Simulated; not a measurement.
# Ge2O8Cd2Li4, a composed functional: a self-consistent calculation at fixed positions

Program: an electronic-structure code (development build), plane waves with its own PAW datasets. The cell is strained, with displaced atoms. It was generated, and needn't be a real material.

## Input

Lengths are in Å, energies in eV and positions fractional. Keys for the starting density, mixing and convergence are left out.

```yaml
crystal:
  lattice:
    - [6.577932, 0.027607, -0.001374]
    - [0.022742, 5.486048, -0.033179]
    - [-0.001062, -0.031117, 5.055583]
  atoms:
    - { symbol: Ge, position: [0.499264, 0.188681, 0.00948] }
    - { symbol: Ge, position: [0.00193, 0.805232, 0.500644] }
    - { symbol: O, position: [0.498339, 0.183593, 0.381367] }
    - { symbol: O, position: [0.001649, 0.804056, 0.874936] }
    - { symbol: O, position: [0.284081, 0.343111, 0.894112] }
    - { symbol: O, position: [0.215792, 0.661276, 0.398106] }
    - { symbol: O, position: [0.7119, 0.342736, 0.910892] }
    - { symbol: O, position: [0.786787, 0.657578, 0.391827] }
    - { symbol: Cd, position: [0.995245, 0.176383, 0.010427] }
    - { symbol: Cd, position: [0.502037, 0.82489, 0.498982] }
    - { symbol: Li, position: [0.263671, 0.339198, 0.509755] }
    - { symbol: Li, position: [0.245699, 0.662954, 0.014112] }
    - { symbol: Li, position: [0.735177, 0.33142, 0.516892] }
    - { symbol: Li, position: [0.762226, 0.660728, 0.021046] }
    - { symbol: O, position: [0.993143, 0.160073, 0.428292] }
    - { symbol: O, position: [0.496741, 0.832744, 0.949652] }
kpoints:
  mp_grid: { grid: [3, 4, 4], shift: [0.0, 0.5, 0.0] }
magnetization:
  spin_polarized: false
scf:
  occupations: { method: fermi_dirac, width: 0.0156 }
  lower_state_search: "off"
hamiltonian:
  pseudopotentials: { kind: paw }
  xc: { exchange: { pbe: 0.62, b88: 0.38 }, correlation: pbe }
basis:
  ecutwfc: 420
```

## Result

- Free energy: -30490.1742 eV per cell, -1905.6359 eV per atom (its zero depends on the PAW datasets)
- Energy extrapolated to zero smearing: -30490.1742 eV per cell
- Valence electrons: 128
- k-points at the start of the run: 24
- Spin: not polarised

Electrons near each atom are the smooth valence density's integral over a sphere (radii in Å: Ge 1.40, O 0.95, Cd 1.40, Li 1.40). The spheres may overlap, only waves up to 11 Å⁻¹ are summed, and the values aren't ionic charges.

| Atom | Electrons |
|---|---|
| Ge 1 | 14.45 |
| Ge 2 | 14.59 |
| O 3 | 5.74 |
| O 4 | 5.70 |
| O 5 | 5.76 |
| O 6 | 5.83 |
| O 7 | 5.80 |
| O 8 | 5.80 |
| Cd 9 | 18.94 |
| Cd 10 | 18.94 |
| Li 11 | 3.88 |
| Li 12 | 4.02 |
| Li 13 | 3.79 |
| Li 14 | 4.03 |
| O 15 | 5.64 |
| O 16 | 5.62 |

Long-wave Fourier components of the smooth valence density, as the integral over the cell of the density times exp(-iG·r), in electrons:

| h k l | d, Å | Re | Im |
|---|---|---|---|
| 1 0 0 | 6.578 | -0.23 | 0.50 |
| 0 1 0 | 5.486 | 16.9 | 0.45 |
| 0 0 1 | 5.055 | 0.38 | -2.94 |
| 1 1 0 | 4.230 | 0.19 | -2.38 |
| 1 -1 0 | 4.196 | -1.30 | 2.92 |
| 1 0 -1 | 4.009 | 3.59 | 0.15 |
| 1 0 1 | 4.008 | 5.15 | 0.76 |
| 0 1 -1 | 3.740 | 0.01 | -37.2 |
| 0 1 1 | 3.695 | -0.88 | -39.2 |
| 2 0 0 | 3.289 | 42.2 | 1.04 |
| 1 1 -1 | 3.260 | 6.98 | -2.62 |
| 1 -1 1 | 3.243 | 5.50 | 2.37 |
| 1 1 1 | 3.229 | 4.30 | 0.96 |
| 1 -1 -1 | 3.214 | 4.03 | -1.71 |

This state isn't known to be the ground state.
